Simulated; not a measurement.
# Si2S2HfSc, BLYP with spin-orbit coupling: a self-consistent calculation at fixed positions

Program: an electronic-structure code (development build), plane waves with its own PAW datasets. The cell is a crystal's, with a point defect. It was generated, and needn't be a real material.

## Input

Lengths are in Å, energies in eV and positions fractional. Keys for the starting density, mixing and convergence are left out.

```yaml
crystal:
  lattice:
    - [3.369377, 0.004988, 0.005115]
    - [0.004988, 3.473264, -0.04528]
    - [0.011625, -0.102908, 8.052229]
  atoms:
    - { symbol: Si, position: [0.941213, 0.005814, 0.014746] }
    - { symbol: Si, position: [0.449206, 0.520604, 0.989456] }
    - { symbol: S, position: [0.011316, 0.506237, 0.622318] }
    - { symbol: S, position: [0.549578, 0.045111, 0.406241] }
    - { symbol: Hf, position: [0.957766, 0.608772, 0.237458] }
    - { symbol: Sc, position: [0.492288, 0.923629, 0.736323] }
kpoints:
  mp_grid: { grid: [5, 5, 3], shift: [0.0, 0.0, 0.0] }
magnetization:
  noncollinear: true
  spin_orbit: true
scf:
  occupations: { method: fermi_dirac }
hamiltonian:
  pseudopotentials: { kind: paw_fr }
  xc: blyp
total_charge: -1
basis:
  ecutwfc: 420
```

## Result

- Free energy: -20986.7844 eV per cell, -3497.7974 eV per atom (its zero depends on the PAW datasets)
- Energy extrapolated to zero smearing: -20986.7686 eV per cell
- Valence electrons: 58
- k-points at the start of the run: 38
- Spin: spinor wavefunctions, with every site's spin moment under 0.01 μB

Electrons near each atom are the smooth valence density's integral over a sphere (radii in Å: Si 1.40, S 1.32, Hf 1.40, Sc 1.40). The spheres may overlap, only waves up to 11 Å⁻¹ are summed, and the values aren't ionic charges.

| Atom | Electrons |
|---|---|
| Si 1 | 4.23 |
| Si 2 | 4.08 |
| S 3 | 5.65 |
| S 4 | 5.59 |
| Hf 5 | 24.51 |
| Sc 6 | 10.11 |

Long-wave Fourier components of the smooth valence density, as its integral over the cell times exp(-iG·r), in electrons:

| h k l | d, Å | Re | Im |
|---|---|---|---|
| 0 0 1 | 8.050 | -0.49 | -13.6 |
| 0 0 2 | 4.025 | -22.3 | -5.03 |
| 0 1 0 | 3.472 | -8.54 | 14.8 |
| 1 0 0 | 3.369 | 11.2 | 5.44 |
| 0 1 -1 | 3.219 | -9.66 | -14.7 |
| 0 1 1 | 3.159 | 5.88 | 17.4 |
| 1 0 1 | 3.111 | 7.86 | -20.6 |
| 1 0 -1 | 3.105 | -3.60 | 20.3 |
| 0 0 3 | 2.683 | 1.01 | 9.36 |
| 0 1 -2 | 2.663 | 5.22 | -17.8 |
| 0 1 2 | 2.596 | 10.4 | -7.68 |
| 1 0 2 | 2.587 | -10.2 | -9.11 |
| 1 0 -2 | 2.580 | -9.97 | 2.00 |
| 1 1 0 | 2.422 | -20.1 | 4.83 |

This state isn't known to be the ground state.
